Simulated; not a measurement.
# ThNi5, r2SCAN with spin-orbit coupling: a self-consistent calculation at fixed positions

Program: an electronic-structure code (development build), plane waves with its own PAW datasets. The cell is a known structure type with other elements put in, at an estimated volume. It was generated, and needn't be a real material.

## Input

Lengths are in Å, energies in eV and positions fractional. Keys for the starting density, mixing and convergence are left out.

```yaml
crystal:
  lattice:
    - [2.464882, 4.269298, 0.0]
    - [-2.464882, 4.269298, 0.0]
    - [0.0, 0.0, 4.005318]
  atoms:
    - { symbol: Th, position: [0.0, 0.0, 0.0] }
    - { symbol: Ni, position: [0.3333, 0.3334, 0.0] }
    - { symbol: Ni, position: [0.6666, 0.6667, 0.0] }
    - { symbol: Ni, position: [0.5, 0.5, 0.5] }
    - { symbol: Ni, position: [0.5, 0.0, 0.5] }
    - { symbol: Ni, position: [0.0, 0.5, 0.5] }
kpoints:
  mp_grid: { grid: [4, 4, 5], shift: [0.0, 0.0, 0.5] }
magnetization:
  noncollinear: true
  spin_orbit: true
scf:
  occupations: { method: fermi_dirac }
hamiltonian:
  pseudopotentials: { kind: paw_fr }
  xc: r2scan
basis:
  ecutwfc: 500
```

## Result

- Free energy: -42434.4563 eV per cell, -7072.4094 eV per atom (its zero depends on the PAW datasets)
- Energy extrapolated to zero smearing: -42434.3465 eV per cell
- Valence electrons: 102
- k-points at the start of the run: 21
- Spin: spinor wavefunctions, with every site's spin moment under 0.01 μB

Electrons near each atom are the smooth valence density's integral over a sphere (radii in Å: Th 1.40, Ni 1.38). The spheres may overlap, only waves up to 11 Å⁻¹ are summed, and the values aren't ionic charges.

| Atom | Electrons |
|---|---|
| Th 1 | 8.57 |
| Ni 2 | 18.00 |
| Ni 3 | 18.00 |
| Ni 4 | 17.93 |
| Ni 5 | 17.93 |
| Ni 6 | 17.93 |

Long-wave Fourier components of the smooth valence density, as its integral over the cell times exp(-iG·r), in electrons:

| h k l | d, Å | Re | Im |
|---|---|---|---|
| 0 1 0 | 4.269 | -24.6 | 0.00 |
| 1 0 0 | 4.269 | -24.6 | 0.00 |
| 1 1 0 | 4.269 | -24.6 | 0.00 |
| 0 0 1 | 4.005 | -9.10 | 0.00 |
| 0 1 1 | 2.921 | 3.60 | 0.00 |
| 0 1 -1 | 2.921 | 3.60 | 0.00 |
| 1 0 1 | 2.921 | 3.60 | 0.00 |
| 1 0 -1 | 2.921 | 3.60 | 0.00 |
| 1 1 1 | 2.921 | 3.61 | 0.00 |
| 1 1 -1 | 2.921 | 3.61 | 0.00 |
| 1 -1 0 | 2.465 | 14.4 | 0.02 |
| 1 2 0 | 2.465 | 14.4 | -0.01 |
| 2 1 0 | 2.465 | 14.4 | 0.01 |
| 0 2 0 | 2.135 | 23.4 | 0.01 |

A later search on this cell and these settings reached a state 6.9 meV per atom lower, so the state above isn't the ground state.
